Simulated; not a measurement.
# Sn2As2Na2, PBE with spin-orbit coupling: a self-consistent calculation at fixed positions

Program: an electronic-structure code (development build), plane waves with its own PAW datasets. The cell is strained, with displaced atoms. It was generated, and needn't be a real material.

## Input

Lengths are in Å, energies in eV and positions fractional. Keys for the starting density, mixing and convergence are left out.

```yaml
crystal:
  lattice:
    - [1.996531, 3.428732, 0.016256]
    - [-1.971353, 3.414196, 0.01577]
    - [0.001424, 0.054184, 11.594428]
  atoms:
    - { symbol: Sn, position: [0.996361, 0.034384, 0.357531] }
    - { symbol: Sn, position: [0.990077, 0.035326, 0.866162] }
    - { symbol: As, position: [0.337063, 0.349212, 0.475015] }
    - { symbol: As, position: [0.694177, 0.652307, 0.979339] }
    - { symbol: Na, position: [0.649745, 0.681096, 0.650438] }
    - { symbol: Na, position: [0.324856, 0.337366, 0.144241] }
kpoints:
  mp_grid: { grid: [5, 5, 2], shift: [0.0, 0.5, 0.5] }
magnetization:
  noncollinear: true
  spin_orbit: true
scf:
  occupations: { method: gaussian, width: 0.1815 }
hamiltonian:
  pseudopotentials: { kind: paw_fr }
  xc: pbe
basis:
  ecutwfc: 420
```

## Result

- Free energy: -24739.8563 eV per cell, -4123.3094 eV per atom (its zero depends on the PAW datasets)
- Energy extrapolated to zero smearing: -24739.8563 eV per cell
- Valence electrons: 76
- k-points at the start of the run: 25
- Spin: spinor wavefunctions, with every site's spin moment under 0.01 μB

Electrons near each atom are the smooth valence density's integral over a sphere (radii in Å: Sn 1.40, As 1.40, Na 1.40). The spheres may overlap, only waves up to 11 Å⁻¹ are summed, and the values aren't ionic charges.

| Atom | Electrons |
|---|---|
| Sn 1 | 12.29 |
| Sn 2 | 12.33 |
| As 3 | 14.12 |
| As 4 | 14.19 |
| Na 5 | 8.23 |
| Na 6 | 8.25 |

Long-wave Fourier components of the smooth valence density, as the integral over the cell of the density times exp(-iG·r), in electrons:

| h k l | d, Å | Re | Im |
|---|---|---|---|
| 0 0 1 | 11.594 | 0.87 | -0.66 |
| 0 0 2 | 5.797 | 17.2 | 15.3 |
| 0 0 3 | 3.865 | 1.48 | -0.30 |
| 1 0 0 | 3.443 | 1.48 | 1.10 |
| 0 1 0 | 3.422 | -1.52 | -3.47 |
| 1 1 0 | 3.421 | 0.35 | -2.27 |
| 1 0 1 | 3.305 | -9.64 | 11.5 |
| 1 0 -1 | 3.297 | 15.0 | 13.0 |
| 1 1 1 | 3.290 | 10.1 | -11.5 |
| 0 1 1 | 3.286 | -12.3 | 10.3 |
| 0 1 -1 | 3.278 | 12.1 | 9.54 |
| 1 1 -1 | 3.273 | -13.6 | -10.9 |
| 1 0 2 | 2.967 | -10.2 | 20.6 |
| 1 1 2 | 2.959 | -8.08 | 21.1 |

This state isn't known to be the ground state.
